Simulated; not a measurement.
# Cr2W2O8, PBE: a self-consistent calculation at fixed positions

Program: an electronic-structure code (development build), plane waves with its own PAW datasets. The cell is a known structure type with other elements put in, at an estimated volume. It was generated, and needn't be a real material.

## Input

Lengths are in Å, energies in eV and positions fractional. Keys for the starting density, mixing and convergence are left out.

```yaml
crystal:
  lattice:
    - [4.56817842, 0.0, 0.0]
    - [0.0, 5.52987888, 0.0]
    - [-0.077966, 0.0, 4.80310556]
  atoms:
    - { symbol: Cr, position: [0.5, 0.675, 0.25], spin: 3.0 }
    - { symbol: Cr, position: [0.5, 0.325, 0.75], spin: -3.0 }
    - { symbol: W, position: [0.0, 0.1818, 0.25], spin: 1.0 }
    - { symbol: W, position: [0.0, 0.8182, 0.75], spin: -1.0 }
    - { symbol: O, position: [0.22, 0.106, 0.935] }
    - { symbol: O, position: [0.78, 0.106, 0.565] }
    - { symbol: O, position: [0.78, 0.894, 0.065] }
    - { symbol: O, position: [0.22, 0.894, 0.435] }
    - { symbol: O, position: [0.255, 0.377, 0.401] }
    - { symbol: O, position: [0.745, 0.377, 0.099] }
    - { symbol: O, position: [0.745, 0.623, 0.599] }
    - { symbol: O, position: [0.255, 0.623, 0.901] }
kpoints:
  mp_grid: { grid: [4, 3, 4], shift: [0.5, 0.0, 0.5] }
magnetization:
  spin_polarized: true
scf:
  occupations: { method: methfessel_paxton, width: 0.0762 }
hamiltonian:
  pseudopotentials: { kind: paw }
  xc: pbe
basis:
  ecutwfc: 420
```

## Result

- Free energy: -32066.7459 eV per cell, -2672.2288 eV per atom (its zero depends on the PAW datasets)
- Energy extrapolated to zero smearing: -32066.7458 eV per cell
- Valence electrons: 104
- k-points at the start of the run: 16
- Spin: collinear
- Total spin moment of the cell: about 0.0 μB

Electrons near each atom are the smooth valence density's integral over a sphere (radii in Å: Cr 1.40, W 1.40, O 0.95). The spheres may overlap, only waves up to 11 Å⁻¹ are summed, and the values aren't ionic charges. The spin moments are the program's own, from other spheres that don't overlap.

| Atom | Electrons | Spin moment, μB |
|---|---|---|
| Cr 1 | 13.74 | 2.67 |
| Cr 2 | 13.74 | -2.67 |
| W 3 | 14.26 | -0.04 |
| W 4 | 14.26 | 0.04 |
| O 5 | 5.87 | 0.00 |
| O 6 | 5.87 | 0.00 |
| O 7 | 5.87 | 0.00 |
| O 8 | 5.87 | 0.00 |
| O 9 | 5.90 | 0.00 |
| O 10 | 5.90 | 0.00 |
| O 11 | 5.90 | 0.00 |
| O 12 | 5.90 | 0.00 |

Long-wave Fourier components of the smooth valence density, as its integral over the cell times exp(-iG·r), in electrons:

| h k l | d, Å | Re | Im |
|---|---|---|---|
| 0 1 0 | 5.530 | -0.14 | 0.00 |
| 1 0 0 | 4.568 | 0.67 | 0.00 |
| 0 1 1 | 3.626 | -0.32 | 0.00 |
| 0 1 -1 | 3.626 | 0.32 | 0.00 |
| 1 1 0 | 3.522 | 19.5 | 0.00 |
| 1 -1 0 | 3.522 | 19.5 | 0.00 |
| 1 1 -1 | 2.857 | 27.6 | 0.00 |
| 1 -1 -1 | 2.857 | -27.6 | 0.00 |
| 1 1 1 | 2.823 | -27.0 | 0.00 |
| 1 -1 1 | 2.823 | 27.0 | 0.00 |
| 0 2 0 | 2.765 | -14.6 | 0.00 |
| 0 0 2 | 2.402 | -11.6 | 0.00 |
| 0 2 1 | 2.396 | -6.46 | 0.00 |
| 0 2 -1 | 2.396 | 6.46 | 0.00 |

This state isn't known to be the ground state.
